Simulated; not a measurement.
# NNa, a composed functional: a self-consistent calculation at fixed positions

Program: an electronic-structure code (development build), plane waves with its own PAW datasets. The cell is a known structure type with other elements put in, at an estimated volume. It was generated, and needn't be a real material.

## Input

Lengths are in Å, energies in eV and positions fractional. Keys for the starting density, mixing and convergence are left out.

```yaml
crystal:
  lattice:
    - [0.0, 2.413975, 2.413975]
    - [2.413975, 0.0, 2.413975]
    - [2.413975, 2.413975, 0.0]
  atoms:
    - { symbol: "N", position: [0.0, 0.0, 0.0] }
    - { symbol: Na, position: [0.5, 0.5, 0.5] }
kpoints:
  mp_grid: { grid: [6, 6, 6], shift: [0.0, 0.0, 0.0] }
magnetization:
  spin_polarized: false
scf:
  occupations: { method: fermi_dirac }
  lower_state_search: "off"
hamiltonian:
  pseudopotentials: { kind: paw }
  xc: { exchange: { b88: 0.14, rpw86: 0.86 }, correlation: lda }
basis:
  ecutwfc: 420
```

## Result

- Free energy: -1897.8761 eV per cell, -948.9380 eV per atom (its zero depends on the PAW datasets)
- Energy extrapolated to zero smearing: -1897.8046 eV per cell
- Valence electrons: 14
- k-points at the start of the run: 16
- Spin: not polarised

Electrons near each atom are the smooth valence density's integral over a sphere (radii in Å: N 1.02, Na 1.40). The spheres may overlap, only waves up to 11 Å⁻¹ are summed, and the values aren't ionic charges.

| Atom | Electrons |
|---|---|
| N 1 | 4.38 |
| Na 2 | 8.51 |

Long-wave Fourier components of the smooth valence density, as its integral over the cell times exp(-iG·r), in electrons:

| h k l | d, Å | Re | Im |
|---|---|---|---|
| 0 0 1 | 2.787 | -3.35 | 0.00 |
| 0 1 0 | 2.787 | -3.35 | 0.00 |
| 1 0 0 | 2.787 | -3.35 | 0.00 |
| 1 1 1 | 2.787 | -3.35 | 0.00 |
| 0 1 1 | 2.414 | 8.67 | 0.00 |
| 1 0 1 | 2.414 | 8.67 | 0.00 |
| 1 1 0 | 2.414 | 8.67 | 0.00 |
| 1 1 2 | 1.707 | 6.07 | 0.00 |
| 1 -1 0 | 1.707 | 6.07 | 0.00 |
| 0 1 -1 | 1.707 | 6.07 | 0.00 |
| 1 0 -1 | 1.707 | 6.07 | 0.00 |
| 1 2 1 | 1.707 | 6.07 | 0.00 |
| 2 1 1 | 1.707 | 6.07 | 0.00 |
| 0 1 2 | 1.456 | -2.90 | 0.00 |

This state isn't known to be the ground state.
